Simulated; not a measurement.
# EuReO6Ba2, PBE: a self-consistent calculation at fixed positions

Program: an electronic-structure code (development build), plane waves with its own PAW datasets. The cell is disordered. It was generated, and needn't be a real material.

## Input

Lengths are in Å, energies in eV and positions fractional. Keys for the starting density, mixing and convergence are left out.

```yaml
crystal:
  lattice:
    - [4.930971, -1.604662, -0.35286]
    - [-0.385646, 5.446315, -0.549943]
    - [-0.876181, 0.310868, 5.820067]
  atoms:
    - { symbol: Eu, position: [0.441606, 0.039984, 0.255812] }
    - { symbol: Re, position: [0.281589, 0.645501, 0.858832] }
    - { symbol: O, position: [0.049132, 0.053613, 0.593082] }
    - { symbol: O, position: [0.736673, 0.522662, 0.883658] }
    - { symbol: O, position: [0.44696, 0.904582, 0.62997] }
    - { symbol: O, position: [0.407893, 0.590105, 0.257902] }
    - { symbol: O, position: [0.629906, 0.69566, 0.686611] }
    - { symbol: O, position: [0.27703, 0.354637, 0.413905] }
    - { symbol: Ba, position: [0.911838, 0.610987, 0.376108] }
    - { symbol: Ba, position: [0.892975, 0.131948, 0.947597] }
kpoints:
  mp_grid: { grid: [4, 4, 3], shift: [0.0, 0.5, 0.5] }
magnetization:
  spin_polarized: false
scf:
  occupations: { method: fermi_dirac }
  lower_state_search: "off"
hamiltonian:
  pseudopotentials: { kind: paw }
  xc: pbe
basis:
  ecutwfc: 420
```

## Result

- Free energy: -34920.5245 eV per cell, -3492.0525 eV per atom (its zero depends on the PAW datasets)
- Energy extrapolated to zero smearing: -34920.0637 eV per cell
- Valence electrons: 88
- k-points at the start of the run: 24
- Spin: not polarised

Electrons near each atom are the smooth valence density's integral over a sphere (radii in Å: Eu 1.40, Re 1.40, O 0.95, Ba 1.40). The spheres may overlap, only waves up to 11 Å⁻¹ are summed, and the values aren't ionic charges.

| Atom | Electrons |
|---|---|
| Eu 1 | 14.94 |
| Re 2 | 13.43 |
| O 3 | 5.46 |
| O 4 | 5.49 |
| O 5 | 5.63 |
| O 6 | 5.58 |
| O 7 | 5.53 |
| O 8 | 5.47 |
| Ba 9 | 7.55 |
| Ba 10 | 7.59 |

Long-wave Fourier components of the smooth valence density, as the integral over the cell of the density times exp(-iG·r), in electrons:

| h k l | d, Å | Re | Im |
|---|---|---|---|
| 0 0 1 | 5.694 | -2.51 | 0.62 |
| 0 1 0 | 5.062 | -0.13 | 11.2 |
| 1 0 0 | 4.676 | -13.6 | -11.2 |
| 1 -1 0 | 4.374 | -5.95 | 7.03 |
| 1 0 -1 | 4.174 | 6.37 | -4.26 |
| 0 1 -1 | 4.056 | 5.65 | 6.52 |
| 1 -1 -1 | 3.702 | 2.73 | -0.08 |
| 0 1 1 | 3.560 | -15.9 | -4.07 |
| 1 -1 1 | 3.275 | -17.1 | 8.64 |
| 1 0 1 | 3.231 | -4.68 | 11.3 |
| 1 1 0 | 2.921 | -2.28 | -8.86 |
| 1 1 -1 | 2.889 | 3.33 | -12.0 |
| 0 0 2 | 2.847 | -11.3 | 10.3 |
| 1 0 -2 | 2.766 | 13.2 | 1.66 |

This state isn't known to be the ground state. Spin polarisation was switched off, and a magnetic state may lie much lower.
